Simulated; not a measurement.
# Nb2S4, BLYP: a self-consistent calculation at fixed positions

Program: an electronic-structure code (development build), plane waves with its own PAW datasets. The cell is strained, with displaced atoms. It was generated, and needn't be a real material.

## Input

Lengths are in Å, energies in eV and positions fractional. Keys for the starting density, mixing and convergence are left out.

```yaml
crystal:
  lattice:
    - [3.210439, 0.043258, 0.022212]
    - [-1.567756, 2.889129, -0.107342]
    - [0.11895, -0.595093, 17.588866]
  atoms:
    - { symbol: Nb, position: [0.73562, 0.387308, 0.235325] }
    - { symbol: Nb, position: [0.339457, 0.697231, 0.750823] }
    - { symbol: S, position: [0.998422, 0.968261, 0.170981] }
    - { symbol: S, position: [0.977541, 0.90993, 0.325738] }
    - { symbol: S, position: [0.034803, 0.997104, 0.662796] }
    - { symbol: S, position: [0.855461, 0.935111, 0.841577] }
kpoints:
  mp_grid: { grid: [6, 6, 1], shift: [0.5, 0.0, 0.5] }
magnetization:
  spin_polarized: false
scf:
  occupations: { method: fermi_dirac }
  lower_state_search: "off"
hamiltonian:
  pseudopotentials: { kind: paw }
  xc: blyp
basis:
  ecutwfc: 420
```

## Result

- Free energy: -12758.7548 eV per cell, -2126.4591 eV per atom (its zero depends on the PAW datasets)
- Energy extrapolated to zero smearing: -12758.6829 eV per cell
- Valence electrons: 50
- k-points at the start of the run: 18
- Spin: not polarised

Electrons near each atom are the smooth valence density's integral over a sphere (radii in Å: Nb 1.40, S 1.32). The spheres may overlap, only waves up to 11 Å⁻¹ are summed, and the values aren't ionic charges.

| Atom | Electrons |
|---|---|
| Nb 1 | 12.30 |
| Nb 2 | 11.73 |
| S 3 | 6.07 |
| S 4 | 5.59 |
| S 5 | 5.50 |
| S 6 | 5.58 |

Long-wave Fourier components of the smooth valence density, as the integral over the cell of the density times exp(-iG·r), in electrons:

| h k l | d, Å | Re | Im |
|---|---|---|---|
| 0 0 1 | 17.558 | 1.46 | -0.39 |
| 0 0 2 | 8.779 | -34.3 | -2.03 |
| 0 0 3 | 5.853 | -3.05 | 1.80 |
| 0 0 4 | 4.389 | 9.93 | 3.34 |
| 0 0 5 | 3.512 | 3.07 | -0.47 |
| 0 0 6 | 2.926 | -2.41 | -3.42 |
| 0 1 0 | 2.905 | 2.32 | 4.90 |
| 0 1 -1 | 2.898 | 9.35 | -3.10 |
| 1 0 0 | 2.842 | 4.74 | 2.80 |
| 0 1 1 | 2.836 | -9.71 | 2.59 |
| 0 1 -2 | 2.815 | 4.58 | -3.82 |
| 1 0 -1 | 2.814 | -11.3 | 5.56 |
| 1 0 1 | 2.797 | 10.4 | -2.11 |
| 1 -1 0 | 2.778 | 1.20 | -1.09 |

This state isn't known to be the ground state.
